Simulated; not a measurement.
# ReO6Sr2, PBE with spin-orbit coupling: a self-consistent calculation at fixed positions

Program: an electronic-structure code (development build), plane waves with its own PAW datasets. The cell is a crystal's, with a point defect. It was generated, and needn't be a real material.

## Input

Lengths are in Å, energies in eV and positions fractional. Keys for the starting density, mixing and convergence are left out.

```yaml
crystal:
  lattice:
    - [0.001759, 4.071562, 3.968877]
    - [4.081888, 0.000544, 3.970092]
    - [4.081455, 4.072344, 0.000977]
  atoms:
    - { symbol: Re, position: [0.021786, 0.030176, 0.965543] }
    - { symbol: O, position: [0.732756, 0.299939, 0.224674] }
    - { symbol: O, position: [0.257839, 0.729987, 0.249927] }
    - { symbol: O, position: [0.283661, 0.781942, 0.760787] }
    - { symbol: O, position: [0.768871, 0.195663, 0.740252] }
    - { symbol: O, position: [0.230294, 0.241419, 0.717947] }
    - { symbol: O, position: [0.792762, 0.713803, 0.235876] }
    - { symbol: Sr, position: [0.22913, 0.214875, 0.309704] }
    - { symbol: Sr, position: [0.75973, 0.730897, 0.769116] }
kpoints:
  mp_grid: { grid: [4, 4, 4], shift: [0.5, 0.0, 0.5] }
magnetization:
  noncollinear: true
  spin_orbit: true
scf:
  occupations: { method: fermi_dirac, width: 0.0274 }
hamiltonian:
  pseudopotentials: { kind: paw_fr }
  xc: pbe
basis:
  ecutwfc: 420
```

## Result

- Free energy: -21389.7319 eV per cell, -2376.6369 eV per atom (its zero depends on the PAW datasets)
- Energy extrapolated to zero smearing: -21389.7204 eV per cell
- Valence electrons: 71
- k-points at the start of the run: 32
- Spin: spinor wavefunctions, with every site's spin moment under 0.01 μB

Electrons near each atom are the smooth valence density's integral over a sphere (radii in Å: Re 1.40, O 0.95, Sr 1.40). The spheres may overlap, only waves up to 11 Å⁻¹ are summed, and the values aren't ionic charges.

| Atom | Electrons |
|---|---|
| Re 1 | 14.61 |
| O 2 | 5.48 |
| O 3 | 5.48 |
| O 4 | 5.69 |
| O 5 | 5.58 |
| O 6 | 5.85 |
| O 7 | 5.45 |
| Sr 8 | 8.04 |
| Sr 9 | 8.02 |

Long-wave Fourier components of the smooth valence density, as its integral over the cell times exp(-iG·r), in electrons:

| h k l | d, Å | Re | Im |
|---|---|---|---|
| 1 1 1 | 4.666 | 13.6 | -1.53 |
| 0 1 0 | 4.665 | 11.1 | -1.60 |
| 0 0 1 | 4.664 | 9.32 | 2.69 |
| 1 0 0 | 4.663 | 13.0 | -1.46 |
| 0 1 1 | 4.081 | 7.59 | 9.04 |
| 1 0 1 | 4.072 | 7.69 | 4.67 |
| 1 1 0 | 3.969 | 7.61 | -8.00 |
| 1 1 2 | 2.883 | 7.47 | 1.23 |
| 1 -1 0 | 2.882 | 8.00 | -1.58 |
| 1 2 1 | 2.846 | 8.10 | 3.54 |
| 1 0 -1 | 2.844 | 6.91 | 1.48 |
| 0 1 -1 | 2.842 | 5.96 | -3.74 |
| 2 1 1 | 2.842 | 7.08 | -6.41 |
| 1 2 2 | 2.454 | 3.16 | 0.20 |

A later search on this cell and these settings reached a state 14 meV per atom lower, so the state above isn't the ground state.
